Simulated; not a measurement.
# Fe4C4O12, PBE: a self-consistent calculation at fixed positions

Program: an electronic-structure code (development build), plane waves with its own PAW datasets. The cell matches entry 1548824 of the Crystallography Open Database, at 0.968 times its volume per atom.

## Input

Lengths are in Å, energies in eV and positions fractional. Keys for the starting density, mixing and convergence are left out.

```yaml
crystal:
  lattice:
    - [0.0, 2.68105339, 10.1764836]
    - [-2.3218622, -1.3405267, 10.1764836]
    - [2.3218622, -1.3405267, 10.1764836]
  atoms:
    - { symbol: Fe, position: [0.0, 0.0, 0.0], spin: 4.0 }
    - { symbol: Fe, position: [0.5, 0.5, 0.5], spin: 4.0 }
    - { symbol: Fe, position: [0.25, 0.25, 0.25], spin: -4.0 }
    - { symbol: Fe, position: [0.75, 0.75, 0.75], spin: -4.0 }
    - { symbol: C, position: [0.125, 0.125, 0.125] }
    - { symbol: C, position: [0.625, 0.625, 0.625] }
    - { symbol: C, position: [0.375, 0.375, 0.375] }
    - { symbol: C, position: [0.875, 0.875, 0.875] }
    - { symbol: O, position: [0.125, 0.8506, 0.3994] }
    - { symbol: O, position: [0.625, 0.3506, 0.8994] }
    - { symbol: O, position: [0.3994, 0.125, 0.8506] }
    - { symbol: O, position: [0.8994, 0.625, 0.3506] }
    - { symbol: O, position: [0.3506, 0.8994, 0.625] }
    - { symbol: O, position: [0.8506, 0.3994, 0.125] }
    - { symbol: O, position: [0.375, 0.6494, 0.1006] }
    - { symbol: O, position: [0.875, 0.1494, 0.6006] }
    - { symbol: O, position: [0.1006, 0.375, 0.6494] }
    - { symbol: O, position: [0.6006, 0.875, 0.1494] }
    - { symbol: O, position: [0.1494, 0.6006, 0.875] }
    - { symbol: O, position: [0.6494, 0.1006, 0.375] }
kpoints:
  mp_grid: { grid: [5, 5, 5], shift: [0.5, 0.5, 0.5] }
magnetization:
  spin_polarized: true
scf:
  occupations: { method: gaussian, width: 0.0708 }
hamiltonian:
  pseudopotentials: { kind: paw }
  xc: pbe
basis:
  ecutwfc: 420
```

## Result

- Free energy: -25728.4365 eV per cell, -1286.4218 eV per atom (its zero depends on the PAW datasets)
- Energy extrapolated to zero smearing: -25728.4358 eV per cell
- Valence electrons: 152
- k-points at the start of the run: 63 (the crystal's symmetry wasn't imposed)
- Spin: collinear
- Total spin moment of the cell: about 0.0 μB

Electrons near each atom are the smooth valence density's integral over a sphere (radii in Å: Fe 1.40, C 1.06, O 0.95). The spheres may overlap, only waves up to 11 Å⁻¹ are summed, and the values aren't ionic charges. The spin moments are the program's own, from other spheres that don't overlap.

| Atom | Electrons | Spin moment, μB |
|---|---|---|
| Fe 1 | 15.39 | 3.34 |
| Fe 2 | 15.39 | 3.34 |
| Fe 3 | 15.39 | -3.34 |
| Fe 4 | 15.39 | -3.34 |
| C 5 | 6.11 | 0.00 |
| C 6 | 6.11 | 0.00 |
| C 7 | 6.11 | 0.00 |
| C 8 | 6.11 | 0.00 |
| O 9 | 6.01 | 0.00 |
| O 10 | 6.01 | 0.00 |
| O 11 | 6.01 | 0.00 |
| O 12 | 6.01 | 0.00 |
| O 13 | 6.01 | 0.00 |
| O 14 | 6.01 | 0.00 |
| O 15 | 6.01 | 0.00 |
| O 16 | 6.01 | 0.00 |
| O 17 | 6.01 | 0.00 |
| O 18 | 6.01 | 0.00 |
| O 19 | 6.01 | 0.00 |
| O 20 | 6.01 | 0.00 |

Long-wave Fourier components of the smooth valence density, as its integral over the cell times exp(-iG·r), in electrons:

| h k l | d, Å | Re | Im |
|---|---|---|---|
| 1 1 0 | 3.889 | 0.05 | 0.00 |
| 0 1 1 | 3.889 | -0.05 | 0.00 |
| 1 2 1 | 3.558 | 26.0 | 0.00 |
| 1 1 2 | 3.558 | 26.2 | 0.00 |
| 2 1 1 | 3.558 | 26.2 | 0.00 |
| 3 3 2 | 2.768 | 62.3 | 0.00 |
| 3 2 3 | 2.768 | 62.4 | 0.00 |
| 2 3 3 | 2.768 | 62.3 | 0.00 |
| 4 4 4 | 2.544 | -12.9 | 0.00 |
| 3 3 4 | 2.432 | -0.32 | 0.00 |
| 4 3 3 | 2.432 | 0.32 | 0.00 |
| 0 1 -1 | 2.322 | 25.6 | 0.00 |
| 1 0 -1 | 2.322 | 25.8 | 0.00 |
| 1 -1 0 | 2.322 | 25.6 | 0.00 |

This state isn't known to be the ground state.
